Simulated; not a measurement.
# In4Na2Cl10, r2SCAN: a self-consistent calculation at fixed positions

Program: an electronic-structure code (development build), plane waves with its own PAW datasets. The cell is a known structure type with other elements put in, at an estimated volume. It was generated, and needn't be a real material.

## Input

Lengths are in Å, energies in eV and positions fractional. Keys for the starting density, mixing and convergence are left out.

```yaml
crystal:
  lattice:
    - [0.0, 7.674751, 0.0]
    - [7.674751, 0.0, 0.0]
    - [3.837375, 3.837375, -6.957166]
  atoms:
    - { symbol: In, position: [0.33162, 0.16838, 0.0] }
    - { symbol: In, position: [0.16838, 0.66838, 0.0] }
    - { symbol: In, position: [0.66838, 0.83162, 0.0] }
    - { symbol: In, position: [0.83162, 0.33162, 0.0] }
    - { symbol: Na, position: [0.25, 0.25, 0.5] }
    - { symbol: Na, position: [0.75, 0.75, 0.5] }
    - { symbol: Cl, position: [0.2805, 0.4707, 0.7488] }
    - { symbol: Cl, position: [0.4707, 0.9707, 0.7488] }
    - { symbol: Cl, position: [0.9707, 0.7805, 0.7488] }
    - { symbol: Cl, position: [0.7805, 0.2805, 0.7488] }
    - { symbol: Cl, position: [0.2195, 0.7195, 0.2512] }
    - { symbol: Cl, position: [0.0293, 0.2195, 0.2512] }
    - { symbol: Cl, position: [0.5293, 0.0293, 0.2512] }
    - { symbol: Cl, position: [0.7195, 0.5293, 0.2512] }
    - { symbol: Cl, position: [0.0, 0.0, 0.0] }
    - { symbol: Cl, position: [0.5, 0.5, 0.0] }
kpoints:
  mp_grid: { grid: [3, 3, 3], shift: [0.0, 0.0, 0.5] }
magnetization:
  spin_polarized: false
scf:
  occupations: { method: fermi_dirac, width: 0.0453 }
  lower_state_search: "off"
hamiltonian:
  pseudopotentials: { kind: paw }
  xc: r2scan
basis:
  ecutwfc: 500
```

## Result

- Free energy: -36278.8622 eV per cell, -2267.4289 eV per atom (its zero depends on the PAW datasets)
- Energy extrapolated to zero smearing: -36278.8364 eV per cell
- Valence electrons: 140
- k-points at the start of the run: 6
- Spin: not polarised

Electrons near each atom are the smooth valence density's integral over a sphere (radii in Å: In 1.40, Na 1.40, Cl 1.28). The spheres may overlap, only waves up to 11 Å⁻¹ are summed, and the values aren't ionic charges.

| Atom | Electrons |
|---|---|
| In 1 | 11.23 |
| In 2 | 11.23 |
| In 3 | 11.23 |
| In 4 | 11.23 |
| Na 5 | 8.05 |
| Na 6 | 8.05 |
| Cl 7 | 6.21 |
| Cl 8 | 6.21 |
| Cl 9 | 6.21 |
| Cl 10 | 6.21 |
| Cl 11 | 6.21 |
| Cl 12 | 6.21 |
| Cl 13 | 6.21 |
| Cl 14 | 6.21 |
| Cl 15 | 6.24 |
| Cl 16 | 6.24 |

Long-wave Fourier components of the smooth valence density, as its integral over the cell times exp(-iG·r), in electrons:

| h k l | d, Å | Re | Im |
|---|---|---|---|
| 0 0 1 | 6.957 | 41.1 | 0.00 |
| 1 1 1 | 5.427 | 2.32 | 0.00 |
| 1 -1 0 | 5.427 | 2.32 | 0.00 |
| 1 1 0 | 4.279 | -13.7 | 0.00 |
| 1 1 2 | 4.279 | -13.7 | 0.00 |
| 1 -1 1 | 4.279 | -13.7 | 0.00 |
| 1 -1 -1 | 4.279 | -13.7 | 0.00 |
| 0 2 1 | 3.837 | -8.60 | 0.00 |
| 2 0 1 | 3.837 | -8.60 | 0.00 |
| 0 0 2 | 3.479 | 22.2 | 0.00 |
| 0 2 0 | 3.360 | -22.5 | 0.00 |
| 0 2 2 | 3.360 | -22.5 | 0.00 |
| 2 0 0 | 3.360 | -22.5 | 0.00 |
| 2 0 2 | 3.360 | -22.5 | 0.00 |

This state isn't known to be the ground state.
